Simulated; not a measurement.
# Lu2B6Mo2, a composed functional: a self-consistent calculation at fixed positions

Program: an electronic-structure code (development build), plane waves with its own PAW datasets. The cell is a known structure type with other elements put in, at an estimated volume. It was generated, and needn't be a real material.

## Input

Lengths are in Å, energies in eV and positions fractional. Keys for the starting density, mixing and convergence are left out.

```yaml
crystal:
  lattice:
    - [6.675755, 0.0, 0.0]
    - [0.0, 3.098278, 0.0]
    - [-1.066764, 0.0, 5.196854]
  atoms:
    - { symbol: Lu, position: [0.2909, 0.25, 0.8236] }
    - { symbol: Lu, position: [0.7091, 0.75, 0.1764] }
    - { symbol: B, position: [0.992, 0.25, 0.41] }
    - { symbol: B, position: [0.008, 0.75, 0.59] }
    - { symbol: Mo, position: [0.7783, 0.25, 0.6903] }
    - { symbol: Mo, position: [0.2217, 0.75, 0.3097] }
    - { symbol: B, position: [0.996, 0.25, 0.085] }
    - { symbol: B, position: [0.004, 0.75, 0.915] }
    - { symbol: B, position: [0.475, 0.25, 0.416] }
    - { symbol: B, position: [0.525, 0.75, 0.584] }
kpoints:
  mp_grid: { grid: [2, 4, 2], shift: [0, 0, 0] }
magnetization:
  spin_polarized: false
scf:
  occupations: { method: fermi_dirac }
hamiltonian:
  pseudopotentials: { kind: paw }
  xc:
    exchange: pbe
    correlation: pbe
    exx: { coeff: 0.423, omega: 0.331 }
basis:
  ecutwfc: 420
```

## Result

The hybrid ran on the mesh above. Its free energy and density were then corrected to a 3×6×4 mesh, by adding the change that a PBE run showed between the two meshes.

- Free energy: -40326.4665 eV per cell, -4032.6467 eV per atom (its zero depends on the PAW datasets)
- Valence electrons: 96
- k-points at the start of the run: 12
- Spin: not polarised

Electrons near each atom are the smooth valence density's integral over a sphere (radii in Å: Lu 1.40, B 1.15, Mo 1.40). The spheres may overlap, only waves up to 11 Å⁻¹ are summed, and the values aren't ionic charges.

| Atom | Electrons |
|---|---|
| Lu 1 | 23.17 |
| Lu 2 | 23.17 |
| B 3 | 3.47 |
| B 4 | 3.47 |
| Mo 5 | 13.16 |
| Mo 6 | 13.16 |
| B 7 | 3.47 |
| B 8 | 3.47 |
| B 9 | 3.23 |
| B 10 | 3.23 |

Long-wave Fourier components of the smooth valence density, as its integral over the cell times exp(-iG·r), in electrons:

| h k l | d, Å | Re | Im |
|---|---|---|---|
| 1 0 0 | 6.539 | -2.09 | 0.00 |
| 0 0 1 | 5.197 | 7.06 | 0.00 |
| 1 0 -1 | 4.537 | -18.7 | 0.00 |
| 1 0 1 | 3.720 | 13.7 | 0.00 |
| 2 0 0 | 3.270 | -38.0 | 0.00 |
| 2 0 -1 | 3.059 | 9.18 | 0.00 |
| 1 1 0 | 2.800 | -18.0 | 0.00 |
| 1 -1 0 | 2.800 | 18.0 | 0.00 |
| 0 1 1 | 2.661 | 37.4 | 0.00 |
| 0 1 -1 | 2.661 | -37.4 | 0.00 |
| 1 0 -2 | 2.601 | -29.0 | 0.00 |
| 0 0 2 | 2.598 | -25.3 | 0.00 |
| 1 1 -1 | 2.559 | -11.5 | 0.00 |
| 1 -1 -1 | 2.559 | 11.5 | 0.00 |

This state isn't known to be the ground state.
